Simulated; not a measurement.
# Yb2Ni2Al4, PBE: a self-consistent calculation at fixed positions

Program: an electronic-structure code (development build), plane waves with its own PAW datasets. The cell is strained, with displaced atoms. It was generated, and needn't be a real material.

## Input

Lengths are in Å, energies in eV and positions fractional. Keys for the starting density, mixing and convergence are left out.

```yaml
crystal:
  lattice:
    - [4.000497, 0.00276, -0.013767]
    - [1.99687, -4.94653, -0.063059]
    - [0.023253, -0.077529, -6.818236]
  atoms:
    - { symbol: Yb, position: [0.45703, 0.106222, 0.741907] }
    - { symbol: Yb, position: [0.584302, 0.863952, 0.239485] }
    - { symbol: Ni, position: [0.682904, 0.583266, 0.76631] }
    - { symbol: Ni, position: [0.28695, 0.454857, 0.245854] }
    - { symbol: Al, position: [0.163149, 0.699, 0.927451] }
    - { symbol: Al, position: [0.889484, 0.285566, 0.439615] }
    - { symbol: Al, position: [0.840144, 0.306967, 0.051804] }
    - { symbol: Al, position: [0.080447, 0.744638, 0.551662] }
kpoints:
  mp_grid: { grid: [5, 4, 3], shift: [0.5, 0.0, 0.5] }
magnetization:
  spin_polarized: false
scf:
  occupations: { method: fermi_dirac }
  lower_state_search: "off"
hamiltonian:
  pseudopotentials: { kind: paw }
  xc: pbe
basis:
  ecutwfc: 420
```

## Result

- Free energy: -41423.0117 eV per cell, -5177.8765 eV per atom (its zero depends on the PAW datasets)
- Energy extrapolated to zero smearing: -41422.8454 eV per cell
- Valence electrons: 96
- k-points at the start of the run: 31
- Spin: not polarised

Electrons near each atom are the smooth valence density's integral over a sphere (radii in Å: Yb 1.40, Ni 1.38, Al 1.40). The spheres may overlap, only waves up to 11 Å⁻¹ are summed, and the values aren't ionic charges.

| Atom | Electrons |
|---|---|
| Yb 1 | 22.20 |
| Yb 2 | 22.14 |
| Ni 3 | 17.98 |
| Ni 4 | 17.87 |
| Al 5 | 2.47 |
| Al 6 | 2.23 |
| Al 7 | 2.31 |
| Al 8 | 2.31 |

Long-wave Fourier components of the smooth valence density, as its integral over the cell times exp(-iG·r), in electrons:

| h k l | d, Å | Re | Im |
|---|---|---|---|
| 0 0 1 | 6.817 | 2.44 | 0.10 |
| 0 1 0 | 4.947 | -1.65 | 6.42 |
| 0 1 1 | 4.048 | 10.2 | 6.19 |
| 0 1 -1 | 3.961 | -14.5 | -1.89 |
| 1 0 0 | 3.711 | -40.2 | 3.65 |
| 1 1 0 | 3.707 | -34.3 | 1.28 |
| 0 0 2 | 3.408 | -61.2 | -1.67 |
| 1 1 1 | 3.277 | 15.1 | -2.08 |
| 1 0 -1 | 3.262 | 11.4 | 5.94 |
| 1 0 1 | 3.256 | -13.9 | -2.54 |
| 1 1 -1 | 3.236 | -15.4 | -1.65 |
| 0 1 2 | 2.837 | -0.03 | -9.33 |
| 0 1 -2 | 2.777 | 2.02 | -0.50 |
| 1 -1 0 | 2.547 | 4.23 | 6.09 |

This state isn't known to be the ground state.
